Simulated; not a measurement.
# Ba2Cd, r2SCAN with spin-orbit coupling: a self-consistent calculation at fixed positions

Program: an electronic-structure code (development build), plane waves with its own PAW datasets. The cell is a known structure type with other elements put in, then strained and with its atoms displaced. It was generated, and needn't be a real material.

## Input

Lengths are in Å, energies in eV and positions fractional. Keys for the starting density, mixing and convergence are left out.

```yaml
crystal:
  lattice:
    - [0.001953, 4.289846, 0.086532]
    - [4.228172, 0.001953, -0.01673]
    - [2.145315, 1.989421, -7.689474]
  atoms:
    - { symbol: Ba, position: [0.344264, 0.395834, 0.250846] }
    - { symbol: Ba, position: [0.610138, 0.699266, 0.747567] }
    - { symbol: Cd, position: [0.048996, 0.990316, 0.002647] }
kpoints:
  mp_grid: { grid: [4, 5, 3], shift: [0.0, 0.0, 0.5] }
magnetization:
  noncollinear: true
  spin_orbit: true
scf:
  occupations: { method: fermi_dirac }
hamiltonian:
  pseudopotentials: { kind: paw_fr }
  xc: r2scan
basis:
  ecutwfc: 500
```

## Result

- Free energy: -20162.7612 eV per cell, -6720.9204 eV per atom (its zero depends on the PAW datasets)
- Energy extrapolated to zero smearing: -20162.7005 eV per cell
- Valence electrons: 40
- k-points at the start of the run: 31
- Spin: spinor wavefunctions, with every site's spin moment under 0.01 μB

Electrons near each atom are the smooth valence density's integral over a sphere (radii in Å: Ba 1.40, Cd 1.40). The spheres may overlap, only waves up to 11 Å⁻¹ are summed, and the values aren't ionic charges.

| Atom | Electrons |
|---|---|
| Ba 1 | 7.35 |
| Ba 2 | 7.35 |
| Cd 3 | 18.77 |

Long-wave Fourier components of the smooth valence density, as its integral over the cell times exp(-iG·r), in electrons:

| h k l | d, Å | Re | Im |
|---|---|---|---|
| 0 0 1 | 7.720 | 18.6 | -0.32 |
| 1 0 0 | 4.175 | 8.26 | -5.92 |
| 1 0 1 | 4.088 | 7.55 | -6.23 |
| 0 1 1 | 4.086 | 7.89 | 3.15 |
| 0 1 0 | 4.070 | 10.1 | 2.76 |
| 0 0 2 | 3.860 | 5.74 | -0.61 |
| 1 0 -1 | 3.361 | 19.8 | -3.35 |
| 0 1 2 | 3.280 | 18.6 | -0.91 |
| 0 1 -1 | 3.254 | 20.2 | -0.77 |
| 1 0 2 | 3.230 | 18.5 | -3.94 |
| 1 1 1 | 3.012 | 19.7 | -4.53 |
| 1 -1 0 | 3.009 | 18.7 | -1.96 |
| 1 -1 -1 | 2.836 | 12.6 | -4.22 |
| 1 1 0 | 2.828 | 11.0 | -2.91 |

This state isn't known to be the ground state.
